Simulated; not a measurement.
# Cu2F4, r2SCAN +U: a self-consistent calculation at fixed positions

Program: an electronic-structure code (development build), plane waves with its own PAW datasets. The cell is strained, with displaced atoms. It was generated, and needn't be a real material.

## Input

Lengths are in Å, energies in eV and positions fractional. Keys for the starting density, mixing and convergence are left out.

```yaml
crystal:
  lattice:
    - [3.496636, -0.087846, 0.097316]
    - [-0.121296, 4.418153, 0.153029]
    - [0.704102, 0.139463, 4.634469]
  atoms:
    - { symbol: Cu, position: [0.983591, 0.982134, 0.012885] }
    - { symbol: Cu, position: [0.407202, 0.507703, 0.467272] }
    - { symbol: F, position: [0.936372, 0.330268, 0.33557] }
    - { symbol: F, position: [0.586343, 0.781368, 0.217014] }
    - { symbol: F, position: [0.00204, 0.711755, 0.715233] }
    - { symbol: F, position: [0.456058, 0.148827, 0.783279] }
kpoints:
  mp_grid: { grid: [5, 4, 4], shift: [0.5, 0.0, 0.5] }
magnetization:
  spin_polarized: true
scf:
  occupations: { method: fermi_dirac, width: 0.0526 }
hamiltonian:
  pseudopotentials: { kind: paw }
  xc: r2scan
  hubbard:
    projectors: all-electron-ortho-atomic
    sites: [{ species: Cu, l: d, u_eff: 2.68 }]
basis:
  ecutwfc: 500
```

## Result

- Free energy: -16498.5386 eV per cell, -2749.7564 eV per atom (its zero depends on the PAW datasets)
- Energy extrapolated to zero smearing: -16498.5386 eV per cell
- Valence electrons: 66
- k-points at the start of the run: 40
- Spin: collinear
- Total spin moment of the cell: about 0.0 μB

Electrons near each atom are the smooth valence density's integral over a sphere (radii in Å: Cu 1.40, F 0.96). The spheres may overlap, only waves up to 11 Å⁻¹ are summed, and the values aren't ionic charges. The spin moments are the program's own, from other spheres that don't overlap.

| Atom | Electrons | Spin moment, μB |
|---|---|---|
| Cu 1 | 19.17 | -0.74 |
| Cu 2 | 19.33 | 0.75 |
| F 3 | 6.74 | 0.01 |
| F 4 | 6.96 | 0.02 |
| F 5 | 6.75 | -0.04 |
| F 6 | 6.73 | -0.02 |

Long-wave Fourier components of the smooth valence density, as its integral over the cell times exp(-iG·r), in electrons:

| h k l | d, Å | Re | Im |
|---|---|---|---|
| 0 0 1 | 4.604 | -1.73 | -3.86 |
| 0 1 0 | 4.406 | 0.34 | 4.32 |
| 1 0 0 | 3.437 | 3.05 | -3.13 |
| 0 1 1 | 3.301 | 32.5 | 7.66 |
| 0 1 -1 | 3.077 | 30.6 | -2.58 |
| 1 0 1 | 3.029 | 24.8 | 10.1 |
| 1 -1 0 | 2.797 | 19.6 | 6.26 |
| 1 1 0 | 2.631 | 15.7 | 9.01 |
| 1 0 -1 | 2.543 | 14.6 | 6.18 |
| 1 -1 1 | 2.507 | 22.8 | -12.8 |
| 1 1 1 | 2.485 | -12.9 | -6.88 |
| 0 0 2 | 2.302 | 9.20 | 5.12 |
| 1 -1 -1 | 2.289 | -12.0 | -3.67 |
| 0 2 0 | 2.203 | 12.5 | 0.72 |

This state isn't known to be the ground state.
